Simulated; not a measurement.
# H2Th, a composed functional: a self-consistent calculation at fixed positions

Program: an electronic-structure code (development build), plane waves with its own PAW datasets. The cell is a known structure type with other elements put in, at an estimated volume. It was generated, and needn't be a real material.

## Input

Lengths are in Å, energies in eV and positions fractional. Keys for the starting density, mixing and convergence are left out.

```yaml
crystal:
  lattice:
    - [0.0, 2.750782, 2.750782]
    - [2.750782, 0.0, 2.750782]
    - [2.750782, 2.750782, 0.0]
  atoms:
    - { symbol: H, position: [0.25, 0.25, 0.25] }
    - { symbol: H, position: [0.75, 0.75, 0.75] }
    - { symbol: Th, position: [0.0, 0.0, 0.0] }
kpoints:
  mp_grid: { grid: [3, 3, 3], shift: [0, 0, 0] }
magnetization:
  spin_polarized: false
scf:
  occupations: { method: fermi_dirac }
hamiltonian:
  pseudopotentials: { kind: paw }
  xc:
    exchange: pbe
    correlation: pbe
    exx: { coeff: 0.46, omega: 0.325 }
basis:
  ecutwfc: 420
```

## Result

The hybrid ran on the mesh above. Its free energy and density were then corrected to a 6×6×6 mesh, by adding the change that a PBE run showed between the two meshes.

- Free energy: -13271.7075 eV per cell, -4423.9025 eV per atom (its zero depends on the PAW datasets)
- Valence electrons: 14
- k-points at the start of the run: 4
- Spin: not polarised

Electrons near each atom are the smooth valence density's integral over a sphere (radii in Å: H 0.66, Th 1.40). The spheres may overlap, only waves up to 11 Å⁻¹ are summed, and the values aren't ionic charges.

| Atom | Electrons |
|---|---|
| H 1 | 0.70 |
| H 2 | 0.70 |
| Th 3 | 8.44 |

Long-wave Fourier components of the smooth valence density, as its integral over the cell times exp(-iG·r), in electrons:

| h k l | d, Å | Re | Im |
|---|---|---|---|
| 0 0 1 | 3.176 | 4.09 | 0.00 |
| 0 1 0 | 3.176 | 4.09 | 0.00 |
| 1 0 0 | 3.176 | 4.09 | 0.00 |
| 1 1 1 | 3.176 | 4.09 | 0.00 |
| 0 1 1 | 2.751 | 1.78 | 0.00 |
| 1 0 1 | 2.751 | 1.78 | 0.00 |
| 1 1 0 | 2.751 | 1.78 | 0.00 |
| 0 1 -1 | 1.945 | 1.81 | 0.00 |
| 1 0 -1 | 1.945 | 1.81 | 0.00 |
| 1 1 2 | 1.945 | 1.81 | 0.00 |
| 1 2 1 | 1.945 | 1.81 | 0.00 |
| 1 -1 0 | 1.945 | 1.81 | 0.00 |
| 2 1 1 | 1.945 | 1.81 | 0.00 |
| 0 1 2 | 1.659 | 0.14 | 0.00 |

This state isn't known to be the ground state.
